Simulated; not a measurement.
# I6ZrCs2, PBE: a self-consistent calculation at fixed positions

Program: an electronic-structure code (development build), plane waves with its own PAW datasets. The cell is a known structure type with other elements put in, then strained and with its atoms displaced. It was generated, and needn't be a real material.

## Input

Lengths are in Å, energies in eV and positions fractional. Keys for the starting density, mixing and convergence are left out.

```yaml
crystal:
  lattice:
    - [-0.03709, 5.799065, 5.829068]
    - [5.747669, 0.013236, 5.778742]
    - [5.75534, 5.75641, 0.005565]
  atoms:
    - { symbol: I, position: [0.755578, 0.246668, 0.238188] }
    - { symbol: I, position: [0.237778, 0.763319, 0.249412] }
    - { symbol: I, position: [0.237944, 0.754678, 0.763507] }
    - { symbol: I, position: [0.760752, 0.246391, 0.760763] }
    - { symbol: I, position: [0.234935, 0.246732, 0.768976] }
    - { symbol: I, position: [0.76196, 0.764634, 0.240823] }
    - { symbol: Zr, position: [0.998676, 0.995196, 0.005369] }
    - { symbol: Cs, position: [0.243811, 0.247039, 0.25007] }
    - { symbol: Cs, position: [0.752795, 0.74276, 0.757413] }
kpoints:
  mp_grid: { grid: [3, 3, 3], shift: [0.5, 0.0, 0.0] }
magnetization:
  spin_polarized: false
scf:
  occupations: { method: fermi_dirac }
  lower_state_search: "off"
hamiltonian:
  pseudopotentials: { kind: paw }
  xc: pbe
basis:
  ecutwfc: 420
```

## Result

- Free energy: -60613.9384 eV per cell, -6734.8820 eV per atom (its zero depends on the PAW datasets)
- Energy extrapolated to zero smearing: -60613.9383 eV per cell
- Valence electrons: 132
- k-points at the start of the run: 14
- Spin: not polarised

Electrons near each atom are the smooth valence density's integral over a sphere (radii in Å: I 1.40, Zr 1.40, Cs 1.40). The spheres may overlap, only waves up to 11 Å⁻¹ are summed, and the values aren't ionic charges.

| Atom | Electrons |
|---|---|
| I 1 | 15.16 |
| I 2 | 15.16 |
| I 3 | 15.16 |
| I 4 | 15.16 |
| I 5 | 15.15 |
| I 6 | 15.18 |
| Zr 7 | 9.99 |
| Cs 8 | 6.68 |
| Cs 9 | 6.68 |

Long-wave Fourier components of the smooth valence density, as its integral over the cell times exp(-iG·r), in electrons:

| h k l | d, Å | Re | Im |
|---|---|---|---|
| 1 0 0 | 6.725 | 16.9 | 0.14 |
| 1 1 1 | 6.668 | 14.2 | -0.18 |
| 0 0 1 | 6.659 | 16.5 | -0.45 |
| 0 1 0 | 6.648 | 13.9 | 0.13 |
| 1 1 0 | 5.801 | 26.1 | 0.28 |
| 1 0 1 | 5.771 | 26.0 | 0.54 |
| 0 1 1 | 5.770 | 25.8 | -3.61 |
| 2 1 1 | 4.111 | -7.50 | 3.70 |
| 1 0 -1 | 4.107 | -7.36 | -0.07 |
| 1 -1 0 | 4.091 | -7.73 | -0.73 |
| 1 2 1 | 4.075 | -7.79 | 0.70 |
| 0 1 -1 | 4.072 | -7.70 | 1.14 |
| 1 1 2 | 4.070 | -7.71 | -0.34 |
| 2 1 0 | 3.513 | 5.38 | 0.44 |

This state isn't known to be the ground state.
